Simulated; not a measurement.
# Pb2Ti2O6, r2SCAN +U: a self-consistent calculation at fixed positions

Program: an electronic-structure code (development build), plane waves with its own PAW datasets. The cell matches entry 2107523 of the Crystallography Open Database, at 1.043 times its volume per atom.

## Input

Lengths are in Å, energies in eV and positions fractional. Keys for the starting density, mixing and convergence are left out.

```yaml
crystal:
  lattice:
    - [3.96677757, 3.96677757, 0.0]
    - [0.0, 3.96677757, 4.18237102]
    - [3.96677757, 0.0, 4.18237102]
  atoms:
    - { symbol: Pb, position: [0.0, 0.0, 0.0] }
    - { symbol: Pb, position: [0.5, 0.5, 0.5] }
    - { symbol: Ti, position: [0.23265, 0.26735, 0.26735] }
    - { symbol: Ti, position: [0.73265, 0.76735, 0.76735] }
    - { symbol: O, position: [0.449, 0.051, 0.051] }
    - { symbol: O, position: [0.949, 0.551, 0.551] }
    - { symbol: O, position: [0.4475, 0.5525, 0.0525] }
    - { symbol: O, position: [0.9475, 0.0525, 0.5525] }
    - { symbol: O, position: [0.4475, 0.0525, 0.5525] }
    - { symbol: O, position: [0.9475, 0.5525, 0.0525] }
kpoints:
  mp_grid: { grid: [4, 4, 4], shift: [0.0, 0.5, 0.5] }
magnetization:
  spin_polarized: true
scf:
  occupations: { method: fermi_dirac }
hamiltonian:
  pseudopotentials: { kind: paw }
  xc: r2scan
  hubbard:
    projectors: all-electron-ortho-atomic
    sites: [{ species: Ti, l: d, u_eff: 2.93 }]
basis:
  ecutwfc: 500
```

## Result

- Free energy: -32266.7236 eV per cell, -3226.6724 eV per atom (its zero depends on the PAW datasets)
- Energy extrapolated to zero smearing: -32266.7236 eV per cell
- Valence electrons: 88
- k-points at the start of the run: 11
- Spin: collinear, with every site's spin moment under 0.01 μB

Electrons near each atom are the smooth valence density's integral over a sphere (radii in Å: Pb 1.40, Ti 1.40, O 0.95). The spheres may overlap, only waves up to 11 Å⁻¹ are summed, and the values aren't ionic charges.

| Atom | Electrons |
|---|---|
| Pb 1 | 11.78 |
| Pb 2 | 11.78 |
| Ti 3 | 11.65 |
| Ti 4 | 11.65 |
| O 5 | 5.71 |
| O 6 | 5.71 |
| O 7 | 5.73 |
| O 8 | 5.73 |
| O 9 | 5.73 |
| O 10 | 5.73 |

Long-wave Fourier components of the smooth valence density, as its integral over the cell times exp(-iG·r), in electrons:

| h k l | d, Å | Re | Im |
|---|---|---|---|
| 0 1 1 | 4.182 | -5.90 | 10.3 |
| 1 0 1 | 3.967 | -8.56 | 0.00 |
| 1 1 0 | 3.967 | -8.56 | 0.00 |
| 1 0 -1 | 2.878 | 20.6 | -2.31 |
| 1 1 2 | 2.878 | 20.6 | 2.31 |
| 1 2 1 | 2.878 | 20.6 | 2.31 |
| 1 -1 0 | 2.878 | 20.6 | -2.31 |
| 0 1 -1 | 2.805 | 18.6 | 0.00 |
| 2 1 1 | 2.805 | 18.6 | 0.00 |
| 0 0 2 | 2.329 | 17.5 | -11.1 |
| 0 2 0 | 2.329 | 17.5 | -11.1 |
| 2 0 0 | 2.329 | 17.5 | 11.1 |
| 2 2 2 | 2.329 | 17.5 | -11.1 |
| 0 2 2 | 2.091 | 23.4 | -23.1 |

This state isn't known to be the ground state.
